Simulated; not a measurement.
# As2Sn6, r2SCAN with spin-orbit coupling: a self-consistent calculation at fixed positions

Program: an electronic-structure code (development build), plane waves with its own PAW datasets. The cell is a known structure type with other elements put in, at an estimated volume. It was generated, and needn't be a real material.

## Input

Lengths are in Å, energies in eV and positions fractional. Keys for the starting density, mixing and convergence are left out.

```yaml
crystal:
  lattice:
    - [5.21393, 0.0, 0.0]
    - [-2.606965, 4.515397, 0.0]
    - [0.0, 0.0, 9.217709]
  atoms:
    - { symbol: As, position: [0.3333, 0.6667, 0.25] }
    - { symbol: As, position: [0.6666, 0.3333, 0.75] }
    - { symbol: Sn, position: [0.0, 0.0, 0.25] }
    - { symbol: Sn, position: [0.0, 0.0, 0.75] }
    - { symbol: Sn, position: [0.3333, 0.6667, 0.583] }
    - { symbol: Sn, position: [0.6666, 0.3333, 0.083] }
    - { symbol: Sn, position: [0.3333, 0.6667, 0.917] }
    - { symbol: Sn, position: [0.6667, 0.3334, 0.417] }
kpoints:
  mp_grid: { grid: [4, 4, 2], shift: [0.0, 0.0, 0.0] }
magnetization:
  noncollinear: true
  spin_orbit: true
scf:
  occupations: { method: cold, width: 0.045 }
hamiltonian:
  pseudopotentials: { kind: paw_fr }
  xc: r2scan
basis:
  ecutwfc: 500
```

## Result

- Free energy: -45891.1510 eV per cell, -5736.3939 eV per atom (its zero depends on the PAW datasets)
- Energy extrapolated to zero smearing: -45891.1500 eV per cell
- Valence electrons: 114
- k-points at the start of the run: 20
- Spin: spinor wavefunctions, with every site's spin moment under 0.01 μB

Electrons near each atom are the smooth valence density's integral over a sphere (radii in Å: As 1.40, Sn 1.40). The spheres may overlap, only waves up to 11 Å⁻¹ are summed, and the values aren't ionic charges.

| Atom | Electrons |
|---|---|
| As 1 | 13.81 |
| As 2 | 13.81 |
| Sn 3 | 12.08 |
| Sn 4 | 12.08 |
| Sn 5 | 12.09 |
| Sn 6 | 12.09 |
| Sn 7 | 12.09 |
| Sn 8 | 12.09 |

Long-wave Fourier components of the smooth valence density, as its integral over the cell times exp(-iG·r), in electrons:

| h k l | d, Å | Re | Im |
|---|---|---|---|
| 0 0 2 | 4.609 | -24.6 | 0.00 |
| 0 1 0 | 4.515 | -12.3 | 0.00 |
| 1 0 0 | 4.515 | -12.3 | -0.01 |
| 1 -1 0 | 4.515 | -12.3 | -0.01 |
| 0 1 1 | 4.055 | 3.11 | 0.00 |
| 0 1 -1 | 4.055 | -3.10 | -0.01 |
| 1 0 1 | 4.055 | -3.11 | -0.01 |
| 1 0 -1 | 4.055 | 3.10 | 0.00 |
| 1 -1 1 | 4.055 | 3.10 | 0.00 |
| 1 -1 -1 | 4.055 | -3.10 | 0.00 |
| 0 1 2 | 3.225 | -15.4 | 0.00 |
| 0 1 -2 | 3.225 | -15.4 | 0.01 |
| 1 0 2 | 3.225 | -15.4 | 0.01 |
| 1 0 -2 | 3.225 | -15.4 | 0.00 |

This state isn't known to be the ground state.
